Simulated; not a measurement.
# Br15Au2Al4Rb4, revPBE: a self-consistent calculation at fixed positions

Program: an electronic-structure code (development build), plane waves with its own PAW datasets. The cell is a crystal's, with a point defect. It was generated, and needn't be a real material.

## Input

Lengths are in Å, energies in eV and positions fractional. Keys for the starting density, mixing and convergence are left out.

```yaml
crystal:
  lattice:
    - [5.728045, 10.331134, -0.002133]
    - [5.751741, -3.456902, 0.006648]
    - [-2.431601, -3.436851, -9.411897]
  atoms:
    - { symbol: Br, position: [0.812866, 0.699146, 0.696028] }
    - { symbol: Br, position: [0.33404, 0.185823, 0.719655] }
    - { symbol: Br, position: [0.21479, 0.269409, 0.327781] }
    - { symbol: Au, position: [0.969595, 0.994971, 0.976309] }
    - { symbol: Au, position: [0.492184, 0.468217, 0.010008] }
    - { symbol: Br, position: [0.897581, 0.211092, 0.479826] }
    - { symbol: Br, position: [0.421419, 0.803728, 0.538077] }
    - { symbol: Br, position: [0.566276, 0.173914, 0.481626] }
    - { symbol: Br, position: [0.072787, 0.69118, 0.484868] }
    - { symbol: Br, position: [0.883019, 0.236986, 0.852818] }
    - { symbol: Br, position: [0.377501, 0.764033, 0.839131] }
    - { symbol: Br, position: [0.360639, 0.450981, 0.119708] }
    - { symbol: Br, position: [0.884724, 0.974452, 0.124871] }
    - { symbol: Br, position: [0.599025, 0.239355, 0.110903] }
    - { symbol: Br, position: [0.129303, 0.735248, 0.124411] }
    - { symbol: Br, position: [0.121291, 0.998142, 0.87846] }
    - { symbol: Br, position: [0.603417, 0.473646, 0.86939] }
    - { symbol: Al, position: [0.873336, 0.015329, 0.620347] }
    - { symbol: Al, position: [0.393343, 0.510487, 0.623887] }
    - { symbol: Al, position: [0.637941, 0.493723, 0.41724] }
    - { symbol: Al, position: [0.122779, 0.983589, 0.390768] }
    - { symbol: Rb, position: [0.127674, 0.530707, 0.841574] }
    - { symbol: Rb, position: [0.650416, 0.025611, 0.853654] }
    - { symbol: Rb, position: [0.383021, 0.933483, 0.19119] }
    - { symbol: Rb, position: [0.889239, 0.525111, 0.172867] }
kpoints:
  mp_grid: { grid: [2, 3, 2], shift: [0.5, 0.0, 0.5] }
magnetization:
  spin_polarized: false
scf:
  occupations: { method: cold, width: 0.07 }
  lower_state_search: "off"
hamiltonian:
  pseudopotentials: { kind: paw }
  xc: revpbe
basis:
  ecutwfc: 420
```

## Result

- Free energy: -83389.7551 eV per cell, -3335.5902 eV per atom (its zero depends on the PAW datasets)
- Energy extrapolated to zero smearing: -83389.7527 eV per cell
- Valence electrons: 191
- k-points at the start of the run: 6
- Spin: not polarised

Electrons near each atom are the smooth valence density's integral over a sphere (radii in Å: Br 1.40, Au 1.40, Al 1.40, Rb 1.40). The spheres may overlap, only waves up to 11 Å⁻¹ are summed, and the values aren't ionic charges.

| Atom | Electrons |
|---|---|
| Br 1 | 6.09 |
| Br 2 | 6.06 |
| Br 3 | 6.10 |
| Au 4 | 18.60 |
| Au 5 | 18.56 |
| Br 6 | 6.22 |
| Br 7 | 6.18 |
| Br 8 | 6.12 |
| Br 9 | 6.14 |
| Br 10 | 6.64 |
| Br 11 | 6.12 |
| Br 12 | 6.35 |
| Br 13 | 6.57 |
| Br 14 | 6.80 |
| Br 15 | 6.18 |
| Br 16 | 6.25 |
| Br 17 | 6.33 |
| Al 18 | 2.18 |
| Al 19 | 1.91 |
| Al 20 | 1.69 |
| Al 21 | 1.87 |
| Rb 22 | 7.50 |
| Rb 23 | 7.52 |
| Rb 24 | 7.49 |
| Rb 25 | 7.48 |

Long-wave Fourier components of the smooth valence density, as its integral over the cell times exp(-iG·r), in electrons:

| h k l | d, Å | Re | Im |
|---|---|---|---|
| 1 0 0 | 10.782 | 0.29 | -4.48 |
| 0 0 1 | 9.412 | 47.4 | 8.84 |
| 1 0 -1 | 9.181 | 6.80 | 3.92 |
| 0 1 0 | 6.698 | 4.69 | -5.68 |
| 1 0 1 | 5.985 | -5.84 | 2.68 |
| 1 -1 0 | 5.827 | 15.1 | -4.96 |
| 2 0 -1 | 5.808 | 20.5 | 5.26 |
| 0 1 -1 | 5.590 | 0.86 | -6.07 |
| 1 1 0 | 5.561 | 38.5 | 16.0 |
| 1 1 -1 | 5.422 | 36.7 | 10.8 |
| 1 -1 -1 | 5.400 | 40.5 | -4.23 |
| 2 0 0 | 5.391 | 34.1 | 15.4 |
| 0 1 1 | 5.333 | -5.64 | 3.50 |
| 1 0 -2 | 5.150 | -2.34 | -1.69 |

This state isn't known to be the ground state.
